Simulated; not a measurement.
# Fe4As4S4, r2SCAN +U: a self-consistent calculation at fixed positions

Program: an electronic-structure code (development build), plane waves with its own PAW datasets. The cell matches entry 1010913 of the Crystallography Open Database, at 1.002 times its volume per atom.

## Input

Lengths are in Å, energies in eV and positions fractional. Keys for the starting density, mixing and convergence are left out.

```yaml
crystal:
  lattice:
    - [-4.75862, 0.0, 3.212444]
    - [0.0, -5.654301, 0.0]
    - [4.75862, 0.0, 3.212444]
  atoms:
    - { symbol: Fe, position: [0.275, 0.0, 0.275] }
    - { symbol: Fe, position: [0.725, 0.0, 0.725] }
    - { symbol: Fe, position: [0.725, 0.5, 0.225] }
    - { symbol: Fe, position: [0.275, 0.5, 0.775] }
    - { symbol: As, position: [0.853, 0.872, 0.147] }
    - { symbol: As, position: [0.147, 0.128, 0.853] }
    - { symbol: As, position: [0.147, 0.372, 0.353] }
    - { symbol: As, position: [0.853, 0.628, 0.647] }
    - { symbol: S, position: [0.333, 0.868, 0.667] }
    - { symbol: S, position: [0.667, 0.132, 0.333] }
    - { symbol: S, position: [0.667, 0.368, 0.833] }
    - { symbol: S, position: [0.333, 0.632, 0.167] }
kpoints:
  mp_grid: { grid: [4, 3, 4], shift: [0.5, 0.0, 0.5] }
magnetization:
  spin_polarized: false
scf:
  occupations: { method: gaussian, width: 0.0204 }
  lower_state_search: "off"
hamiltonian:
  pseudopotentials: { kind: paw }
  xc: r2scan
  hubbard:
    projectors: all-electron-ortho-atomic
    sites: [{ species: Fe, l: d, u_eff: 1.55 }]
basis:
  ecutwfc: 500
```

## Result

- Free energy: -41023.1441 eV per cell, -3418.5953 eV per atom (its zero depends on the PAW datasets)
- Energy extrapolated to zero smearing: -41023.1441 eV per cell
- Valence electrons: 148
- k-points at the start of the run: 16
- Spin: not polarised

Electrons near each atom are the smooth valence density's integral over a sphere (radii in Å: Fe 1.40, As 1.40, S 1.32). The spheres may overlap, only waves up to 11 Å⁻¹ are summed, and the values aren't ionic charges.

| Atom | Electrons |
|---|---|
| Fe 1 | 16.43 |
| Fe 2 | 16.43 |
| Fe 3 | 16.43 |
| Fe 4 | 16.43 |
| As 5 | 14.36 |
| As 6 | 14.36 |
| As 7 | 14.36 |
| As 8 | 14.36 |
| S 9 | 5.59 |
| S 10 | 5.59 |
| S 11 | 5.59 |
| S 12 | 5.59 |

Eigenvalues of the Hubbard occupation matrices (for one spin):

- Fe 1 3d: 0.48 0.52 0.74 0.87 0.91
- Fe 2 3d: 0.48 0.52 0.74 0.87 0.91
- Fe 3 3d: 0.48 0.52 0.74 0.87 0.91
- Fe 4 3d: 0.48 0.52 0.74 0.87 0.91

Long-wave Fourier components of the smooth valence density, as its integral over the cell times exp(-iG·r), in electrons:

| h k l | d, Å | Re | Im |
|---|---|---|---|
| 1 0 0 | 5.325 | 13.2 | 0.00 |
| 0 1 1 | 3.877 | 6.48 | 0.00 |
| 0 1 -1 | 3.877 | 6.48 | 0.00 |
| 1 1 0 | 3.877 | -17.4 | 0.00 |
| 1 -1 0 | 3.877 | 17.4 | 0.00 |
| 1 1 -1 | 3.641 | 37.7 | 0.00 |
| 1 -1 -1 | 3.641 | 37.7 | 0.00 |
| 1 0 -2 | 2.845 | -33.7 | 0.00 |
| 0 2 0 | 2.827 | 42.1 | 0.00 |
| 1 1 1 | 2.793 | -9.45 | 0.00 |
| 1 -1 1 | 2.793 | -9.45 | 0.00 |
| 2 0 0 | 2.663 | -54.9 | 0.00 |
| 0 0 2 | 2.663 | -54.9 | 0.00 |
| 2 1 -1 | 2.541 | -24.3 | 0.00 |

This state isn't known to be the ground state.
